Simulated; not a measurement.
# Sc2Be2B2O6, PBE: a self-consistent calculation at fixed positions

Program: an electronic-structure code (development build), plane waves with its own PAW datasets. The cell is disordered. It was generated, and needn't be a real material.

## Input

Lengths are in Å, energies in eV and positions fractional. Keys for the starting density, mixing and convergence are left out.

```yaml
crystal:
  lattice:
    - [4.377463, -0.698374, -1.012889]
    - [-0.569699, 5.102246, 0.311312]
    - [0.626652, 1.005222, 5.500317]
  atoms:
    - { symbol: Sc, position: [0.524734, 0.016828, 0.502595] }
    - { symbol: Sc, position: [0.388919, 0.725398, 0.043792] }
    - { symbol: Be, position: [0.946191, 0.303746, 0.818653] }
    - { symbol: Be, position: [0.82021, 0.459267, 0.208794] }
    - { symbol: B, position: [0.707186, 0.604124, 0.761957] }
    - { symbol: B, position: [0.120691, 0.55902, 0.504565] }
    - { symbol: O, position: [0.813709, 0.105283, 0.137916] }
    - { symbol: O, position: [0.935503, 0.818257, 0.300275] }
    - { symbol: O, position: [0.960731, 0.922048, 0.856599] }
    - { symbol: O, position: [0.075611, 0.202758, 0.456249] }
    - { symbol: O, position: [0.53335, 0.262322, 0.972058] }
    - { symbol: O, position: [0.193328, 0.091799, 0.125949] }
kpoints:
  mp_grid: { grid: [4, 4, 4], shift: [0.0, 0.0, 0.5] }
magnetization:
  spin_polarized: false
scf:
  occupations: { method: fermi_dirac }
  lower_state_search: "off"
hamiltonian:
  pseudopotentials: { kind: paw }
  xc: pbe
basis:
  ecutwfc: 420
```

## Result

- Free energy: -8155.9928 eV per cell, -679.6661 eV per atom (its zero depends on the PAW datasets)
- Energy extrapolated to zero smearing: -8155.9063 eV per cell
- Valence electrons: 68
- k-points at the start of the run: 32
- Spin: not polarised

Electrons near each atom are the smooth valence density's integral over a sphere (radii in Å: Sc 1.40, Be 1.31, B 1.15, O 0.95). The spheres may overlap, only waves up to 11 Å⁻¹ are summed, and the values aren't ionic charges.

| Atom | Electrons |
|---|---|
| Sc 1 | 9.45 |
| Sc 2 | 9.44 |
| Be 3 | 2.13 |
| Be 4 | 2.16 |
| B 5 | 2.46 |
| B 6 | 2.54 |
| O 7 | 5.63 |
| O 8 | 5.54 |
| O 9 | 5.53 |
| O 10 | 5.51 |
| O 11 | 5.54 |
| O 12 | 5.52 |

Long-wave Fourier components of the smooth valence density, as its integral over the cell times exp(-iG·r), in electrons:

| h k l | d, Å | Re | Im |
|---|---|---|---|
| 0 0 1 | 5.465 | 7.41 | -9.34 |
| 0 1 0 | 4.853 | 18.5 | -0.93 |
| 1 0 0 | 4.360 | 1.39 | -0.27 |
| 0 1 1 | 4.043 | -2.49 | -2.54 |
| 1 -1 0 | 3.742 | 1.41 | 2.47 |
| 1 0 -1 | 3.553 | -1.67 | 2.62 |
| 1 -1 -1 | 3.466 | 1.96 | -1.61 |
| 0 1 -1 | 3.321 | -0.44 | 7.68 |
| 1 0 1 | 3.280 | -5.61 | -4.52 |
| 1 1 0 | 2.902 | 4.16 | 1.45 |
| 1 -1 1 | 2.811 | 6.07 | -2.19 |
| 0 0 2 | 2.732 | 12.6 | -1.12 |
| 1 1 1 | 2.632 | 13.4 | -0.35 |
| 0 1 2 | 2.609 | 1.03 | -6.86 |

This state isn't known to be the ground state.
